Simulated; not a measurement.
# CoC2N2S2P, LDA: a self-consistent calculation at fixed positions

Program: an electronic-structure code (development build), plane waves with its own PAW datasets. The cell is a crystal's, with a point defect. It was generated, and needn't be a real material.

## Input

Lengths are in Å, energies in eV and positions fractional. Keys for the starting density, mixing and convergence are left out.

```yaml
crystal:
  lattice:
    - [-0.00617, 4.016072, -0.072594]
    - [5.825414, -2.016812, 0.07864]
    - [1.804691, 0.112796, -6.577855]
  atoms:
    - { symbol: Co, position: [0.987394, 0.987668, 0.983388] }
    - { symbol: C, position: [0.736718, 0.528316, 0.786765] }
    - { symbol: C, position: [0.197279, 0.463738, 0.209152] }
    - { symbol: "N", position: [0.864212, 0.722428, 0.848604] }
    - { symbol: "N", position: [0.132386, 0.28738, 0.165049] }
    - { symbol: S, position: [0.602294, 0.235993, 0.718985] }
    - { symbol: S, position: [0.393535, 0.763169, 0.266306] }
    - { symbol: P, position: [0.429235, 0.820712, 0.687903] }
kpoints:
  mp_grid: { grid: [5, 3, 3], shift: [0.0, 0.0, 0.5] }
magnetization:
  spin_polarized: false
scf:
  occupations: { method: gaussian, width: 0.0488 }
  lower_state_search: "off"
hamiltonian:
  pseudopotentials: { kind: paw }
  xc: lda
basis:
  ecutwfc: 420
```

## Result

- Free energy: -8751.8249 eV per cell, -1093.9781 eV per atom (its zero depends on the PAW datasets)
- Energy extrapolated to zero smearing: -8751.8162 eV per cell
- Valence electrons: 52
- k-points at the start of the run: 23
- Spin: not polarised

Electrons near each atom are the smooth valence density's integral over a sphere (radii in Å: Co 1.39, C 1.06, N 1.02, S 1.32, P 1.39). The spheres may overlap, only waves up to 11 Å⁻¹ are summed, and the values aren't ionic charges.

| Atom | Electrons |
|---|---|
| Co 1 | 16.12 |
| C 2 | 4.09 |
| C 3 | 4.64 |
| N 4 | 5.05 |
| N 5 | 5.28 |
| S 6 | 5.23 |
| S 7 | 5.13 |
| P 8 | 4.00 |

Long-wave Fourier components of the smooth valence density, as its integral over the cell times exp(-iG·r), in electrons:

| h k l | d, Å | Re | Im |
|---|---|---|---|
| 0 0 1 | 6.588 | 19.4 | 4.95 |
| 0 1 0 | 5.626 | 9.32 | 4.23 |
| 0 1 1 | 4.955 | 9.33 | 3.79 |
| 0 1 -1 | 3.819 | 13.8 | -1.83 |
| 1 -1 0 | 3.796 | 12.3 | 1.86 |
| 1 0 0 | 3.766 | 11.8 | 0.09 |
| 1 0 1 | 3.452 | 5.29 | -0.27 |
| 1 -1 -1 | 3.367 | 4.17 | -1.11 |
| 0 0 2 | 3.294 | -1.21 | 0.90 |
| 0 1 2 | 3.228 | 8.86 | 2.71 |
| 1 -1 1 | 3.215 | 28.3 | 0.63 |
| 1 0 -1 | 3.113 | 27.5 | 2.62 |
| 0 2 1 | 2.868 | 14.1 | 2.50 |
| 0 2 0 | 2.813 | 4.47 | 3.56 |

This state isn't known to be the ground state.
